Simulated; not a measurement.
# Se2PrRb, PBE: a self-consistent calculation at fixed positions

Program: an electronic-structure code (development build), plane waves with its own PAW datasets. The cell matches entry 4318771 of the Crystallography Open Database, at 1.049 times its volume per atom.

## Input

Lengths are in Å, energies in eV and positions fractional. Keys for the starting density, mixing and convergence are left out.

```yaml
crystal:
  lattice:
    - [4.421834, 0.0, 0.0]
    - [-2.210917, 3.829422, 0.0]
    - [-2.210917, 1.276474, 8.01079]
  atoms:
    - { symbol: Se, position: [0.23421, 0.76579, 0.70263] }
    - { symbol: Se, position: [0.76579, 0.23421, 0.29737] }
    - { symbol: Pr, position: [0.5, 0.5, 0.5] }
    - { symbol: Rb, position: [0.0, 0.0, 0.0] }
kpoints:
  mp_grid: { grid: [5, 5, 3], shift: [0.5, 0.5, 0.0] }
magnetization:
  spin_polarized: false
scf:
  occupations: { method: fermi_dirac }
  lower_state_search: "off"
hamiltonian:
  pseudopotentials: { kind: paw }
  xc: pbe
basis:
  ecutwfc: 420
```

## Result

- Free energy: -21146.3261 eV per cell, -5286.5815 eV per atom (its zero depends on the PAW datasets)
- Energy extrapolated to zero smearing: -21146.0617 eV per cell
- Valence electrons: 54
- k-points at the start of the run: 24
- Spin: not polarised

Electrons near each atom are the smooth valence density's integral over a sphere (radii in Å: Se 1.40, Pr 1.40, Rb 1.40). The spheres may overlap, only waves up to 11 Å⁻¹ are summed, and the values aren't ionic charges.

| Atom | Electrons |
|---|---|
| Se 1 | 15.07 |
| Se 2 | 15.07 |
| Pr 3 | 10.34 |
| Rb 4 | 7.46 |

Long-wave Fourier components of the smooth valence density, as its integral over the cell times exp(-iG·r), in electrons:

| h k l | d, Å | Re | Im |
|---|---|---|---|
| 0 0 1 | 8.011 | -12.3 | 0.00 |
| 0 0 2 | 4.005 | -7.95 | 0.00 |
| 0 1 0 | 3.782 | 0.54 | 0.00 |
| 1 0 0 | 3.782 | 0.54 | 0.00 |
| 1 -1 -1 | 3.782 | 0.54 | 0.00 |
| 0 1 1 | 3.649 | -11.8 | 0.00 |
| 1 0 -1 | 3.649 | -11.8 | 0.00 |
| 1 -1 0 | 3.649 | -11.8 | 0.00 |
| 0 1 -1 | 3.229 | 31.9 | 0.00 |
| 1 0 1 | 3.229 | 31.9 | 0.00 |
| 1 -1 -2 | 3.229 | 31.9 | 0.00 |
| 0 1 2 | 2.995 | 8.95 | 0.00 |
| 1 0 -2 | 2.995 | 8.95 | 0.00 |
| 1 -1 1 | 2.995 | 8.95 | 0.00 |

This state isn't known to be the ground state.
